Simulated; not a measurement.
# I6H6C4, PBE: a self-consistent calculation at fixed positions

Program: an electronic-structure code (development build), plane waves with its own PAW datasets. The cell is a known structure type with other elements put in, then strained and with its atoms displaced. It was generated, and needn't be a real material.

## Input

Lengths are in Å, energies in eV and positions fractional. Keys for the starting density, mixing and convergence are left out.

```yaml
crystal:
  lattice:
    - [7.196333, -0.027934, 0.035683]
    - [-0.029399, 7.400596, -0.023236]
    - [-0.922905, -0.015653, 6.143023]
  atoms:
    - { symbol: I, position: [0.05785, 0.248643, 0.317001] }
    - { symbol: I, position: [0.940286, 0.750488, 0.673062] }
    - { symbol: H, position: [0.823178, 0.251222, 0.882959] }
    - { symbol: H, position: [0.179266, 0.747628, 0.117156] }
    - { symbol: C, position: [0.320541, 0.255644, 0.537887] }
    - { symbol: C, position: [0.672735, 0.752127, 0.465646] }
    - { symbol: I, position: [0.243195, 0.253605, 0.86273] }
    - { symbol: I, position: [0.753431, 0.74905, 0.143759] }
    - { symbol: C, position: [0.770177, 0.252875, 0.041065] }
    - { symbol: C, position: [0.231191, 0.755865, 0.964911] }
    - { symbol: I, position: [0.49873, 0.991599, 0.504764] }
    - { symbol: I, position: [0.501492, 0.500039, 0.501617] }
    - { symbol: H, position: [0.689885, 0.127983, 0.051766] }
    - { symbol: H, position: [0.313043, 0.626616, 0.947956] }
    - { symbol: H, position: [0.309382, 0.869611, 0.947317] }
    - { symbol: H, position: [0.686914, 0.373184, 0.056306] }
kpoints:
  mp_grid: { grid: [3, 3, 3], shift: [0.0, 0.5, 0.0] }
magnetization:
  spin_polarized: false
scf:
  occupations: { method: fermi_dirac }
  lower_state_search: "off"
hamiltonian:
  pseudopotentials: { kind: paw }
  xc: pbe
basis:
  ecutwfc: 420
```

## Result

- Free energy: -46167.3361 eV per cell, -2885.4585 eV per atom (its zero depends on the PAW datasets)
- Energy extrapolated to zero smearing: -46167.2523 eV per cell
- Valence electrons: 124
- k-points at the start of the run: 14
- Spin: not polarised

Electrons near each atom are the smooth valence density's integral over a sphere (radii in Å: I 1.40, H 0.66, C 1.06). The spheres may overlap, only waves up to 11 Å⁻¹ are summed, and the values aren't ionic charges.

| Atom | Electrons |
|---|---|
| I 1 | 15.10 |
| I 2 | 15.10 |
| H 3 | 0.85 |
| H 4 | 0.90 |
| C 5 | 3.58 |
| C 6 | 3.65 |
| I 7 | 15.10 |
| I 8 | 15.11 |
| C 9 | 4.23 |
| C 10 | 4.28 |
| I 11 | 15.12 |
| I 12 | 15.14 |
| H 13 | 0.86 |
| H 14 | 0.81 |
| H 15 | 0.95 |
| H 16 | 0.87 |

Long-wave Fourier components of the smooth valence density, as its integral over the cell times exp(-iG·r), in electrons:

| h k l | d, Å | Re | Im |
|---|---|---|---|
| 0 1 0 | 7.400 | -0.33 | 0.83 |
| 1 0 0 | 7.122 | -3.95 | 0.12 |
| 0 0 1 | 6.147 | -18.8 | -0.26 |
| 1 -1 0 | 5.154 | 33.3 | 1.17 |
| 1 1 0 | 5.109 | -32.7 | -1.31 |
| 1 0 -1 | 5.024 | 4.60 | -0.04 |
| 0 1 -1 | 4.743 | 3.04 | -1.90 |
| 0 1 1 | 4.714 | -3.41 | -1.81 |
| 1 0 1 | 4.354 | 32.7 | -1.44 |
| 1 -1 -1 | 4.159 | -22.0 | 0.63 |
| 1 1 -1 | 4.155 | 22.5 | 0.18 |
| 1 -1 1 | 3.769 | 17.2 | -0.27 |
| 1 1 1 | 3.737 | -17.9 | -0.12 |
| 0 2 0 | 3.700 | -36.0 | 2.07 |

This state isn't known to be the ground state.
